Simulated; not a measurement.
# Li4Ge2Au2Ir2Cr6, a composed functional +U: a self-consistent calculation at fixed positions

Program: an electronic-structure code (development build), plane waves with its own PAW datasets. The cell is a stack of two films. It was generated, and needn't be a real material.

## Input

Lengths are in Å, energies in eV and positions fractional. Keys for the starting density, mixing and convergence are left out.

```yaml
crystal:
  lattice:
    - [4.440794, -0.090701, -0.017795]
    - [0.090701, -4.569232, -0.062493]
    - [-0.046033, 0.161664, 11.739781]
  atoms:
    - { symbol: Li, position: [0.795069, 0.268955, 0.183634] }
    - { symbol: Li, position: [0.322693, 0.790395, 0.428699] }
    - { symbol: Li, position: [0.79419, 0.809768, 0.06064] }
    - { symbol: Li, position: [0.32369, 0.293442, 0.30457] }
    - { symbol: Ge, position: [0.323356, 0.276197, 0.064245] }
    - { symbol: Ge, position: [0.832065, 0.800762, 0.298011] }
    - { symbol: Au, position: [0.320623, 0.784664, 0.172412] }
    - { symbol: Au, position: [0.816201, 0.291171, 0.423903] }
    - { symbol: Ir, position: [0.941526, 0.930677, 0.907404] }
    - { symbol: Ir, position: [0.45223, 0.42278, 0.695426] }
    - { symbol: Cr, position: [0.957529, 0.164857, 0.697308] }
    - { symbol: Cr, position: [0.698666, 0.419149, 0.905858] }
    - { symbol: Cr, position: [0.952307, 0.624368, 0.694594] }
    - { symbol: Cr, position: [0.196807, 0.430422, 0.903344] }
    - { symbol: Cr, position: [0.462375, 0.919658, 0.804784] }
    - { symbol: Cr, position: [0.454724, 0.918364, 0.589245] }
kpoints:
  mp_grid: { grid: [4, 4, 2], shift: [0.0, 0.5, 0.5] }
magnetization:
  spin_polarized: false
scf:
  occupations: { method: fermi_dirac, width: 0.1306 }
  lower_state_search: "off"
hamiltonian:
  pseudopotentials: { kind: paw }
  xc: { exchange: { rpw86: 0.68, b88: 0.32 }, correlation: pbe }
  hubbard:
    projectors: all-electron-ortho-atomic
    sites:
      - { species: Cr, l: d, u_eff: 5.44 }
      - { species: Ir, l: d, u_eff: 2.34 }
basis:
  ecutwfc: 420
```

## Result

- Free energy: -80225.8794 eV per cell, -5014.1175 eV per atom (its zero depends on the PAW datasets)
- Energy extrapolated to zero smearing: -80225.6775 eV per cell
- Valence electrons: 196
- k-points at the start of the run: 16
- Spin: not polarised

Electrons near each atom are the smooth valence density's integral over a sphere (radii in Å: Li 1.40, Ge 1.40, Au 1.40, Ir 1.40, Cr 1.40). The spheres may overlap, only waves up to 11 Å⁻¹ are summed, and the values aren't ionic charges.

| Atom | Electrons |
|---|---|
| Li 1 | 2.90 |
| Li 2 | 3.06 |
| Li 3 | 3.91 |
| Li 4 | 2.90 |
| Ge 5 | 13.36 |
| Ge 6 | 12.97 |
| Au 7 | 17.99 |
| Au 8 | 17.78 |
| Ir 9 | 16.38 |
| Ir 10 | 16.43 |
| Cr 11 | 13.86 |
| Cr 12 | 13.93 |
| Cr 13 | 14.00 |
| Cr 14 | 14.28 |
| Cr 15 | 13.67 |
| Cr 16 | 13.26 |

Eigenvalues of the Hubbard occupation matrices (for one spin):

- Ir 9 5d: 0.76 0.79 0.82 0.86 0.90
- Ir 10 5d: 0.76 0.81 0.81 0.83 0.85
- Cr 11 3d: 0.12 0.20 0.47 0.84 0.93
- Cr 12 3d: 0.14 0.22 0.53 0.77 0.92
- Cr 13 3d: 0.14 0.22 0.48 0.83 0.89
- Cr 14 3d: 0.13 0.30 0.68 0.75 0.81
- Cr 15 3d: 0.11 0.12 0.74 0.77 0.81
- Cr 16 3d: 0.08 0.12 0.39 0.93 0.96

Long-wave Fourier components of the smooth valence density, as its integral over the cell times exp(-iG·r), in electrons:

| h k l | d, Å | Re | Im |
|---|---|---|---|
| 0 0 1 | 11.736 | 15.7 | 34.8 |
| 0 0 2 | 5.868 | -21.6 | 6.36 |
| 0 1 0 | 4.565 | -0.82 | -2.14 |
| 1 0 0 | 4.438 | -0.82 | 1.66 |
| 0 1 -1 | 4.294 | -16.5 | 8.36 |
| 0 1 1 | 4.216 | 7.26 | -5.27 |
| 1 0 -1 | 4.161 | 0.61 | -19.6 |
| 1 0 1 | 4.141 | -0.70 | -20.5 |
| 0 0 3 | 3.912 | 10.9 | 2.52 |
| 0 1 -2 | 3.652 | -11.7 | -18.3 |
| 0 1 2 | 3.557 | 6.75 | -26.7 |
| 1 0 -2 | 3.552 | 29.7 | -19.7 |
| 1 0 2 | 3.528 | -30.1 | 21.2 |
| 1 1 0 | 3.248 | 4.45 | -1.69 |

This state isn't known to be the ground state.
